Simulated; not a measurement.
# H4PdRb2, PBE: a self-consistent calculation at fixed positions

Program: an electronic-structure code (development build), plane waves with its own PAW datasets. The cell is a known structure type with other elements put in, then strained and with its atoms displaced. It was generated, and needn't be a real material.

## Input

Lengths are in Å, energies in eV and positions fractional. Keys for the starting density, mixing and convergence are left out.

```yaml
crystal:
  lattice:
    - [-3.155067, 3.053, 3.948509]
    - [3.217207, -2.9995, 3.955206]
    - [3.049729, 2.894163, -3.907047]
  atoms:
    - { symbol: H, position: [0.192793, 0.181568, 0.374344] }
    - { symbol: H, position: [0.186175, 0.782182, 0.965745] }
    - { symbol: H, position: [0.781641, 0.792968, 0.57094] }
    - { symbol: H, position: [0.726337, 0.203473, 0.990205] }
    - { symbol: Pd, position: [0.92937, 0.005042, 0.944968] }
    - { symbol: Rb, position: [0.756385, 0.286269, 0.514276] }
    - { symbol: Rb, position: [0.255489, 0.778688, 0.50988] }
kpoints:
  mp_grid: { grid: [4, 4, 4], shift: [0.0, 0.5, 0.5] }
magnetization:
  spin_polarized: false
scf:
  occupations: { method: cold, width: 0.0368 }
  lower_state_search: "off"
hamiltonian:
  pseudopotentials: { kind: paw }
  xc: pbe
basis:
  ecutwfc: 420
```

## Result

- Free energy: -13571.7640 eV per cell, -1938.8234 eV per atom (its zero depends on the PAW datasets)
- Energy extrapolated to zero smearing: -13571.7640 eV per cell
- Valence electrons: 40
- k-points at the start of the run: 32
- Spin: not polarised

Electrons near each atom are the smooth valence density's integral over a sphere (radii in Å: H 0.66, Pd 1.40, Rb 1.40). The spheres may overlap, only waves up to 11 Å⁻¹ are summed, and the values aren't ionic charges.

| Atom | Electrons |
|---|---|
| H 1 | 0.61 |
| H 2 | 0.57 |
| H 3 | 0.68 |
| H 4 | 0.63 |
| Pd 5 | 17.33 |
| Rb 6 | 7.47 |
| Rb 7 | 7.47 |

Long-wave Fourier components of the smooth valence density, as its integral over the cell times exp(-iG·r), in electrons:

| h k l | d, Å | Re | Im |
|---|---|---|---|
| 0 1 0 | 4.947 | 16.1 | -0.34 |
| 1 0 -1 | 4.871 | 16.0 | 1.46 |
| 1 0 0 | 4.783 | 14.4 | 6.57 |
| 0 1 -1 | 4.718 | 15.1 | -5.63 |
| 1 -1 0 | 4.388 | 1.23 | 4.34 |
| 0 0 1 | 4.239 | 2.06 | 5.75 |
| 1 1 -1 | 3.951 | 6.37 | 3.02 |
| 1 -1 -1 | 3.132 | 17.9 | 3.72 |
| 1 -1 1 | 2.972 | 13.6 | 8.48 |
| 0 2 -1 | 2.937 | 18.3 | -7.17 |
| 2 0 -1 | 2.935 | 18.0 | 5.38 |
| 1 1 0 | 2.921 | 18.4 | 2.89 |
| 1 1 -2 | 2.861 | 18.7 | -3.54 |
| 1 -2 0 | 2.655 | 9.12 | 5.02 |

This state isn't known to be the ground state.
